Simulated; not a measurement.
# PrBi, r2SCAN: a self-consistent calculation at fixed positions

Program: an electronic-structure code (development build), plane waves with its own PAW datasets. The cell is a known structure type with other elements put in, at an estimated volume. It was generated, and needn't be a real material.

## Input

Lengths are in Å, energies in eV and positions fractional. Keys for the starting density, mixing and convergence are left out.

```yaml
crystal:
  lattice:
    - [0.0, 3.236678, 3.236678]
    - [3.236678, 0.0, 3.236678]
    - [3.236678, 3.236678, 0.0]
  atoms:
    - { symbol: Pr, position: [0.0, 0.0, 0.0] }
    - { symbol: Bi, position: [0.5, 0.5, 0.5] }
kpoints:
  mp_grid: { grid: [5, 5, 5], shift: [0.0, 0.0, 0.0] }
magnetization:
  spin_polarized: false
scf:
  occupations: { method: fermi_dirac }
  lower_state_search: "off"
hamiltonian:
  pseudopotentials: { kind: paw }
  xc: r2scan
basis:
  ecutwfc: 500
```

## Result

- Free energy: -19360.5724 eV per cell, -9680.2862 eV per atom (its zero depends on the PAW datasets)
- Energy extrapolated to zero smearing: -19360.3873 eV per cell
- Valence electrons: 28
- k-points at the start of the run: 10
- Spin: not polarised

Electrons near each atom are the smooth valence density's integral over a sphere (radii in Å: Pr 1.40, Bi 1.40). The spheres may overlap, only waves up to 11 Å⁻¹ are summed, and the values aren't ionic charges.

| Atom | Electrons |
|---|---|
| Pr 1 | 10.35 |
| Bi 2 | 13.09 |

Long-wave Fourier components of the smooth valence density, as its integral over the cell times exp(-iG·r), in electrons:

| h k l | d, Å | Re | Im |
|---|---|---|---|
| 0 0 1 | 3.737 | -2.58 | 0.00 |
| 0 1 0 | 3.737 | -2.58 | 0.00 |
| 1 0 0 | 3.737 | -2.58 | 0.00 |
| 1 1 1 | 3.737 | -2.58 | 0.00 |
| 0 1 1 | 3.237 | 14.7 | 0.00 |
| 1 0 1 | 3.237 | 14.7 | 0.00 |
| 1 1 0 | 3.237 | 14.7 | 0.00 |
| 1 2 1 | 2.289 | 8.92 | 0.00 |
| 2 1 1 | 2.289 | 8.92 | 0.00 |
| 0 1 -1 | 2.289 | 8.92 | 0.00 |
| 1 0 -1 | 2.289 | 8.92 | 0.00 |
| 1 1 2 | 2.289 | 8.92 | 0.00 |
| 1 -1 0 | 2.289 | 8.92 | 0.00 |
| 0 1 2 | 1.952 | -1.77 | 0.00 |

A later search on this cell and these settings reached a state 23 meV per atom lower, so the state above isn't the ground state.
